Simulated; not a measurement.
# Ni2Pb4H4, a composed functional: a self-consistent calculation at fixed positions

Program: an electronic-structure code (development build), plane waves with its own PAW datasets. The cell is a known structure type with other elements put in, at an estimated volume. It was generated, and needn't be a real material.

## Input

Lengths are in Å, energies in eV and positions fractional. Keys for the starting density, mixing and convergence are left out.

```yaml
crystal:
  lattice:
    - [3.785624, 0.0, 0.0]
    - [1.892812, -6.803488, 0.0]
    - [0.0, 0.0, -6.751979]
  atoms:
    - { symbol: Ni, position: [0.182, 0.636, 0.75] }
    - { symbol: Ni, position: [0.818, 0.364, 0.25] }
    - { symbol: Pb, position: [0.5583, 0.8834, 0.7466] }
    - { symbol: Pb, position: [0.4417, 0.1166, 0.2466] }
    - { symbol: Pb, position: [0.7994, 0.4012, 0.8033] }
    - { symbol: Pb, position: [0.2006, 0.5988, 0.3033] }
    - { symbol: H, position: [0.5058, 0.9884, 0.5882] }
    - { symbol: H, position: [0.4942, 0.0116, 0.0882] }
    - { symbol: H, position: [0.9001, 0.1998, 0.8086] }
    - { symbol: H, position: [0.0999, 0.8002, 0.3086] }
kpoints:
  mp_grid: { grid: [3, 2, 2], shift: [0, 0, 0] }
magnetization:
  spin_polarized: false
scf:
  occupations: { method: cold, width: 0.1656 }
hamiltonian:
  pseudopotentials: { kind: paw }
  xc: { preset: r2scan0, exx: 0.059 }
basis:
  ecutwfc: 500
```

## Result

The hybrid ran on the mesh above. Its free energy and density were then corrected to a 5×3×3 mesh, by adding the change that an r2SCAN run showed between the two meshes.

- Free energy: -59417.9316 eV per cell, -5941.7932 eV per atom (its zero depends on the PAW datasets)
- Valence electrons: 96
- k-points at the start of the run: 8
- Spin: not polarised

Electrons near each atom are the smooth valence density's integral over a sphere (radii in Å: Ni 1.38, Pb 1.40, H 0.66). The spheres may overlap, only waves up to 11 Å⁻¹ are summed, and the values aren't ionic charges.

| Atom | Electrons |
|---|---|
| Ni 1 | 17.79 |
| Ni 2 | 17.79 |
| Pb 3 | 12.55 |
| Pb 4 | 12.55 |
| Pb 5 | 12.49 |
| Pb 6 | 12.49 |
| H 7 | 1.04 |
| H 8 | 1.04 |
| H 9 | 0.92 |
| H 10 | 0.92 |

Long-wave Fourier components of the smooth valence density, as its integral over the cell times exp(-iG·r), in electrons:

| h k l | d, Å | Re | Im |
|---|---|---|---|
| 0 1 0 | 6.803 | -21.6 | 0.00 |
| 0 1 1 | 4.793 | -25.4 | -4.97 |
| 0 1 -1 | 4.793 | 25.4 | -4.97 |
| 1 0 0 | 3.647 | 0.87 | 0.00 |
| 1 1 0 | 3.647 | 0.87 | 0.00 |
| 0 2 0 | 3.402 | 3.63 | 0.00 |
| 0 0 2 | 3.376 | -59.1 | 9.39 |
| 1 0 1 | 3.209 | 4.83 | 5.24 |
| 1 0 -1 | 3.209 | -4.83 | 5.24 |
| 1 1 1 | 3.209 | -4.83 | -5.24 |
| 1 1 -1 | 3.209 | 4.83 | -5.24 |
| 0 2 1 | 3.038 | -0.72 | 4.04 |
| 0 2 -1 | 3.038 | 0.72 | 4.04 |
| 0 1 2 | 3.024 | 16.9 | -9.04 |

This state isn't known to be the ground state.
